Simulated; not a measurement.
# PrZn, r2SCAN: a self-consistent calculation at fixed positions

Program: an electronic-structure code (development build), plane waves with its own PAW datasets. The cell matches entry 1537619 of the Crystallography Open Database, at 0.981 times its volume per atom.

## Input

Lengths are in Å, energies in eV and positions fractional. Keys for the starting density, mixing and convergence are left out.

```yaml
crystal:
  lattice:
    - [3.66825357, 0.0, 0.0]
    - [0.0, 3.66825357, 0.0]
    - [0.0, 0.0, 3.66825357]
  atoms:
    - { symbol: Pr, position: [0.0, 0.0, 0.0] }
    - { symbol: Zn, position: [0.5, 0.5, 0.5] }
kpoints:
  mp_grid: { grid: [5, 5, 5], shift: [0.0, 0.0, 0.0] }
magnetization:
  spin_polarized: false
scf:
  occupations: { method: tetrahedron }
hamiltonian:
  pseudopotentials: { kind: paw }
  xc: r2scan
basis:
  ecutwfc: 500
```

## Result

- Free energy: -10273.4235 eV per cell, -5136.7117 eV per atom (its zero depends on the PAW datasets)
- Valence electrons: 25
- k-points at the start of the run: 63 (the crystal's symmetry wasn't imposed)
- Spin: not polarised

Electrons near each atom are the smooth valence density's integral over a sphere (radii in Å: Pr 1.40, Zn 1.40). The spheres may overlap, only waves up to 11 Å⁻¹ are summed, and the values aren't ionic charges.

| Atom | Electrons |
|---|---|
| Pr 1 | 10.38 |
| Zn 2 | 11.29 |

Long-wave Fourier components of the smooth valence density, as its integral over the cell times exp(-iG·r), in electrons:

| h k l | d, Å | Re | Im |
|---|---|---|---|
| 0 0 1 | 3.668 | -2.29 | 0.00 |
| 0 1 0 | 3.668 | -2.29 | 0.00 |
| 1 0 0 | 3.668 | -2.29 | 0.00 |
| 0 1 1 | 2.594 | 12.1 | 0.00 |
| 0 1 -1 | 2.594 | 12.1 | 0.00 |
| 1 0 1 | 2.594 | 12.1 | 0.00 |
| 1 0 -1 | 2.594 | 12.1 | 0.00 |
| 1 1 0 | 2.594 | 12.1 | 0.00 |
| 1 -1 0 | 2.594 | 12.1 | 0.00 |
| 1 1 1 | 2.118 | -3.65 | 0.00 |
| 1 1 -1 | 2.118 | -3.65 | 0.00 |
| 1 -1 1 | 2.118 | -3.65 | 0.00 |
| 1 -1 -1 | 2.118 | -3.65 | 0.00 |
| 0 0 2 | 1.834 | 7.71 | 0.00 |

This state isn't known to be the ground state.
